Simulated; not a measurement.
# Ho2Br2F2, PBE: a self-consistent calculation at fixed positions

Program: an electronic-structure code (development build), plane waves with its own PAW datasets. The cell is a known structure type with other elements put in, then strained and with its atoms displaced. It was generated, and needn't be a real material.

## Input

Lengths are in Å, energies in eV and positions fractional. Keys for the starting density, mixing and convergence are left out.

```yaml
crystal:
  lattice:
    - [4.187954, -0.003755, -0.018957]
    - [-0.003755, 4.165754, -0.059916]
    - [-0.031291, -0.098899, 6.813435]
  atoms:
    - { symbol: Ho, position: [0.286267, 0.213865, 0.181919] }
    - { symbol: Ho, position: [0.770568, 0.71051, 0.833297] }
    - { symbol: Br, position: [0.2512, 0.228363, 0.664761] }
    - { symbol: Br, position: [0.73066, 0.696337, 0.355254] }
    - { symbol: F, position: [0.724186, 0.247506, 0.999521] }
    - { symbol: F, position: [0.221021, 0.813043, 0.056574] }
kpoints:
  mp_grid: { grid: [4, 4, 3], shift: [0.0, 0.0, 0.0] }
magnetization:
  spin_polarized: false
scf:
  occupations: { method: fermi_dirac }
  lower_state_search: "off"
hamiltonian:
  pseudopotentials: { kind: paw }
  xc: pbe
basis:
  ecutwfc: 420
```

## Result

- Free energy: -29826.8884 eV per cell, -4971.1481 eV per atom (its zero depends on the PAW datasets)
- Energy extrapolated to zero smearing: -29826.1882 eV per cell
- Valence electrons: 70
- k-points at the start of the run: 26
- Spin: not polarised

Electrons near each atom are the smooth valence density's integral over a sphere (radii in Å: Ho 1.40, Br 1.40, F 0.96). The spheres may overlap, only waves up to 11 Å⁻¹ are summed, and the values aren't ionic charges.

| Atom | Electrons |
|---|---|
| Ho 1 | 19.39 |
| Ho 2 | 18.99 |
| Br 3 | 6.14 |
| Br 4 | 6.16 |
| F 5 | 6.76 |
| F 6 | 6.84 |

Long-wave Fourier components of the smooth valence density, as its integral over the cell times exp(-iG·r), in electrons:

| h k l | d, Å | Re | Im |
|---|---|---|---|
| 0 0 1 | 6.811 | 23.5 | -2.75 |
| 1 0 0 | 4.188 | -2.06 | 0.30 |
| 0 1 0 | 4.164 | 1.25 | -0.79 |
| 0 1 -1 | 3.600 | 20.6 | 5.77 |
| 1 0 -1 | 3.582 | 22.2 | -3.42 |
| 1 0 1 | 3.553 | -22.4 | 6.19 |
| 0 1 1 | 3.508 | -15.8 | -5.53 |
| 0 0 2 | 3.405 | -9.54 | -1.76 |
| 1 -1 0 | 2.956 | 20.4 | -15.7 |
| 1 1 0 | 2.950 | -21.6 | -3.36 |
| 1 1 -1 | 2.734 | 0.28 | 1.39 |
| 1 -1 1 | 2.726 | -3.18 | -6.18 |
| 1 -1 -1 | 2.698 | 1.06 | -9.15 |
| 1 1 1 | 2.681 | 1.02 | -1.56 |

This state isn't known to be the ground state.
